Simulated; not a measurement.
# Mo2C3Er, PBE: a self-consistent calculation at fixed positions

Program: an electronic-structure code (development build), plane waves with its own PAW datasets. The cell is a crystal's, with a point defect. It was generated, and needn't be a real material.

## Input

Lengths are in Å, energies in eV and positions fractional. Keys for the starting density, mixing and convergence are left out.

```yaml
crystal:
  lattice:
    - [0.029711, 3.290587, 0.092892]
    - [5.69021, -1.593398, -0.159277]
    - [2.12209, -0.129099, -5.177077]
  atoms:
    - { symbol: Mo, position: [0.146561, 0.278498, 0.690616] }
    - { symbol: Mo, position: [0.886735, 0.709947, 0.325996] }
    - { symbol: C, position: [0.987084, 0.995377, 0.982579] }
    - { symbol: Er, position: [0.35585, 0.761054, 0.848869] }
    - { symbol: C, position: [0.741593, 0.514098, 0.726268] }
    - { symbol: C, position: [0.197495, 0.519249, 0.274135] }
kpoints:
  mp_grid: { grid: [6, 4, 4], shift: [0.5, 0.5, 0.5] }
magnetization:
  spin_polarized: false
scf:
  occupations: { method: fermi_dirac }
  lower_state_search: "off"
hamiltonian:
  pseudopotentials: { kind: paw }
  xc: pbe
basis:
  ecutwfc: 420
```

## Result

- Free energy: -22746.3520 eV per cell, -3791.0587 eV per atom (its zero depends on the PAW datasets)
- Energy extrapolated to zero smearing: -22746.0904 eV per cell
- Valence electrons: 62
- k-points at the start of the run: 48
- Spin: not polarised

Electrons near each atom are the smooth valence density's integral over a sphere (radii in Å: Mo 1.40, C 1.06, Er 1.40). The spheres may overlap, only waves up to 11 Å⁻¹ are summed, and the values aren't ionic charges.

| Atom | Electrons |
|---|---|
| Mo 1 | 13.16 |
| Mo 2 | 13.34 |
| C 3 | 4.16 |
| Er 4 | 20.31 |
| C 5 | 3.80 |
| C 6 | 4.00 |

Long-wave Fourier components of the smooth valence density, as its integral over the cell times exp(-iG·r), in electrons:

| h k l | d, Å | Re | Im |
|---|---|---|---|
| 0 1 0 | 5.233 | -6.90 | 19.2 |
| 0 0 1 | 5.128 | 4.18 | 15.9 |
| 0 1 1 | 4.722 | 11.3 | 11.5 |
| 1 0 0 | 3.171 | 5.05 | -12.6 |
| 1 -1 0 | 3.101 | -1.69 | 6.90 |
| 0 1 -1 | 3.097 | 3.35 | 6.34 |
| 1 -1 -1 | 2.882 | 5.42 | 12.0 |
| 0 2 1 | 2.832 | -8.42 | -9.44 |
| 0 1 2 | 2.782 | -15.3 | -2.78 |
| 1 0 1 | 2.779 | 7.08 | -14.4 |
| 1 0 -1 | 2.621 | -19.8 | 1.88 |
| 0 2 0 | 2.616 | -19.1 | 0.06 |
| 0 0 2 | 2.564 | -14.5 | 13.5 |
| 1 -1 1 | 2.472 | -18.3 | -0.58 |

This state isn't known to be the ground state.
